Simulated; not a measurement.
# BaSnAg2Se4, a composed functional: a self-consistent calculation at fixed positions

Program: an electronic-structure code (development build), plane waves with its own PAW datasets. The cell is a known structure type with other elements put in, at an estimated volume. It was generated, and needn't be a real material.

## Input

Lengths are in Å, energies in eV and positions fractional. Keys for the starting density, mixing and convergence are left out.

```yaml
crystal:
  lattice:
    - [-3.742492, 4.262355, 3.599135]
    - [3.742492, -4.262355, 3.599135]
    - [3.742492, 4.262355, -3.599135]
  atoms:
    - { symbol: Ba, position: [0.0, 0.0, 0.0] }
    - { symbol: Sn, position: [0.5, 0.0, 0.5] }
    - { symbol: Ag, position: [0.2041, 0.5, 0.7041] }
    - { symbol: Ag, position: [0.7959, 0.5, 0.2959] }
    - { symbol: Se, position: [0.5335, 0.3959, 0.5262] }
    - { symbol: Se, position: [0.8697, 0.0073, 0.4738] }
    - { symbol: Se, position: [0.4665, 0.9927, 0.8624] }
    - { symbol: Se, position: [0.1303, 0.6041, 0.1376] }
kpoints:
  mp_grid: { grid: [4, 4, 3], shift: [0.5, 0.5, 0.0] }
magnetization:
  spin_polarized: false
scf:
  occupations: { method: fermi_dirac, width: 0.0318 }
  lower_state_search: "off"
hamiltonian:
  pseudopotentials: { kind: paw }
  xc:
    exchange: { pbe: { weight: 1.0, kappa: 1.13, mu: 0.2314 } }
    correlation: { pbe: { weight: 1.0, beta: 0.0383 } }
basis:
  ecutwfc: 420
```

## Result

- Free energy: -49231.6168 eV per cell, -6153.9521 eV per atom (its zero depends on the PAW datasets)
- Energy extrapolated to zero smearing: -49231.6168 eV per cell
- Valence electrons: 126
- k-points at the start of the run: 24
- Spin: not polarised

Electrons near each atom are the smooth valence density's integral over a sphere (radii in Å: Ba 1.40, Sn 1.40, Ag 1.40, Se 1.40). The spheres may overlap, only waves up to 11 Å⁻¹ are summed, and the values aren't ionic charges.

| Atom | Electrons |
|---|---|
| Ba 1 | 7.29 |
| Sn 2 | 12.39 |
| Ag 3 | 17.99 |
| Ag 4 | 17.99 |
| Se 5 | 15.08 |
| Se 6 | 15.08 |
| Se 7 | 15.08 |
| Se 8 | 15.08 |

Long-wave Fourier components of the smooth valence density, as its integral over the cell times exp(-iG·r), in electrons:

| h k l | d, Å | Re | Im |
|---|---|---|---|
| 1 -1 0 | 5.625 | -23.7 | 0.00 |
| 0 0 1 | 5.625 | -23.7 | 0.00 |
| 0 1 -1 | 5.500 | -3.49 | 0.00 |
| 1 0 0 | 5.500 | -3.49 | 0.00 |
| 0 1 0 | 5.188 | -9.30 | 0.00 |
| 1 0 -1 | 5.188 | -9.30 | 0.00 |
| 1 -1 1 | 4.262 | -36.8 | 0.00 |
| 1 -1 -1 | 3.743 | 5.35 | 0.00 |
| 1 1 -1 | 3.599 | 2.30 | 0.00 |
| 0 1 -2 | 3.293 | 32.8 | -35.5 |
| 1 0 1 | 3.293 | 32.8 | -35.5 |
| 1 -2 1 | 3.293 | 32.8 | -35.5 |
| 2 -1 0 | 3.293 | 32.8 | 35.5 |
| 0 1 1 | 3.094 | 7.68 | 23.9 |

This state isn't known to be the ground state.
